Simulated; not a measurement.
# GdAu3B, r2SCAN +U: a self-consistent calculation at fixed positions

Program: an electronic-structure code (development build), plane waves with its own PAW datasets. The cell is a known structure type with other elements put in, at an estimated volume. It was generated, and needn't be a real material.

## Input

Lengths are in Å, energies in eV and positions fractional. Keys for the starting density, mixing and convergence are left out.

```yaml
crystal:
  lattice:
    - [4.400059, 0.0, 0.0]
    - [0.0, 4.400059, 0.0]
    - [0.0, 0.0, 4.400059]
  atoms:
    - { symbol: Gd, position: [0.0, 0.0, 0.0] }
    - { symbol: Au, position: [0.0, 0.5, 0.5] }
    - { symbol: Au, position: [0.5, 0.0, 0.5] }
    - { symbol: Au, position: [0.5, 0.5, 0.0] }
    - { symbol: B, position: [0.5, 0.5, 0.5] }
kpoints:
  mp_grid: { grid: [4, 4, 4], shift: [0.0, 0.0, 0.0] }
magnetization:
  spin_polarized: false
scf:
  occupations: { method: fermi_dirac, width: 0.1139 }
hamiltonian:
  pseudopotentials: { kind: paw }
  xc: r2scan
  hubbard:
    projectors: all-electron-ortho-atomic
    sites: [{ species: Gd, l: f, u_eff: 2.3 }]
basis:
  ecutwfc: 500
```

## Result

- Free energy: -48986.5107 eV per cell, -9797.3021 eV per atom (its zero depends on the PAW datasets)
- Energy extrapolated to zero smearing: -48986.4738 eV per cell
- Valence electrons: 78
- k-points at the start of the run: 36 (the crystal's symmetry wasn't imposed)
- Spin: not polarised

Electrons near each atom are the smooth valence density's integral over a sphere (radii in Å: Gd 1.40, Au 1.40, B 1.15). The spheres may overlap, only waves up to 11 Å⁻¹ are summed, and the values aren't ionic charges.

| Atom | Electrons |
|---|---|
| Gd 1 | 15.95 |
| Au 2 | 18.09 |
| Au 3 | 18.09 |
| Au 4 | 18.09 |
| B 5 | 3.13 |

Eigenvalues of the Hubbard occupation matrices (for one spin):

- Gd 1 4f: 0.00 0.00 0.00 0.97 0.97 0.97 0.99

Long-wave Fourier components of the smooth valence density, as its integral over the cell times exp(-iG·r), in electrons:

| h k l | d, Å | Re | Im |
|---|---|---|---|
| 0 0 1 | 4.400 | -3.52 | 0.00 |
| 0 1 0 | 4.400 | -3.52 | 0.00 |
| 1 0 0 | 4.400 | -3.52 | 0.00 |
| 0 1 1 | 3.111 | 0.24 | 0.00 |
| 0 1 -1 | 3.111 | 0.25 | 0.00 |
| 1 0 1 | 3.111 | 0.24 | 0.00 |
| 1 0 -1 | 3.111 | 0.25 | 0.00 |
| 1 1 0 | 3.111 | 0.25 | 0.00 |
| 1 -1 0 | 3.111 | 0.24 | 0.00 |
| 1 1 1 | 2.540 | 37.8 | 0.00 |
| 1 1 -1 | 2.540 | 37.8 | 0.00 |
| 1 -1 1 | 2.540 | 37.8 | 0.00 |
| 1 -1 -1 | 2.540 | 37.8 | 0.00 |
| 0 0 2 | 2.200 | 32.9 | 0.00 |

This state isn't known to be the ground state.
